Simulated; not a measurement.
# LaSn3, a composed functional: a self-consistent calculation at fixed positions

Program: an electronic-structure code (development build), plane waves with its own PAW datasets. The cell is strained, with displaced atoms. It was generated, and needn't be a real material.

## Input

Lengths are in Å, energies in eV and positions fractional. Keys for the starting density, mixing and convergence are left out.

```yaml
crystal:
  lattice:
    - [4.766403, 0.170327, -0.051223]
    - [0.170327, 5.053514, 0.067169]
    - [-0.051223, 0.067169, 4.880826]
  atoms:
    - { symbol: La, position: [0.017962, 0.011894, 0.974578] }
    - { symbol: Sn, position: [0.986472, 0.49628, 0.502419] }
    - { symbol: Sn, position: [0.506717, 0.99422, 0.486634] }
    - { symbol: Sn, position: [0.502917, 0.496476, 0.99528] }
kpoints:
  mp_grid: { grid: [4, 4, 4], shift: [0.0, 0.0, 0.0] }
magnetization:
  spin_polarized: false
scf:
  occupations: { method: cold, width: 0.014 }
  lower_state_search: "off"
hamiltonian:
  pseudopotentials: { kind: paw }
  xc: { exchange: { b88: 0.45, pbe: 0.55 }, correlation: lyp }
basis:
  ecutwfc: 420
```

## Result

- Free energy: -24345.7333 eV per cell, -6086.4333 eV per atom (its zero depends on the PAW datasets)
- Energy extrapolated to zero smearing: -24345.7333 eV per cell
- Valence electrons: 53
- k-points at the start of the run: 36
- Spin: not polarised

Electrons near each atom are the smooth valence density's integral over a sphere (radii in Å: La 1.40, Sn 1.40). The spheres may overlap, only waves up to 11 Å⁻¹ are summed, and the values aren't ionic charges.

| Atom | Electrons |
|---|---|
| La 1 | 8.23 |
| Sn 2 | 12.21 |
| Sn 3 | 12.22 |
| Sn 4 | 12.22 |

Long-wave Fourier components of the smooth valence density, as the integral over the cell of the density times exp(-iG·r), in electrons:

| h k l | d, Å | Re | Im |
|---|---|---|---|
| 0 1 0 | 5.043 | -3.92 | -0.66 |
| 0 0 1 | 4.879 | -3.98 | 0.72 |
| 1 0 0 | 4.757 | -4.03 | 0.79 |
| 1 1 0 | 3.588 | -4.22 | -1.91 |
| 0 1 1 | 3.557 | -4.15 | -1.09 |
| 0 1 -1 | 3.458 | -4.39 | -0.30 |
| 1 0 -1 | 3.445 | -4.44 | -2.96 |
| 1 0 1 | 3.368 | -4.26 | -0.12 |
| 1 -1 0 | 3.346 | -4.26 | -0.38 |
| 1 1 1 | 2.894 | 27.3 | 1.51 |
| 1 1 -1 | 2.886 | 27.0 | -1.21 |
| 1 -1 -1 | 2.805 | 26.3 | -1.88 |
| 1 -1 1 | 2.716 | 25.5 | 0.70 |
| 0 2 0 | 2.521 | 23.3 | 0.71 |

This state isn't known to be the ground state.
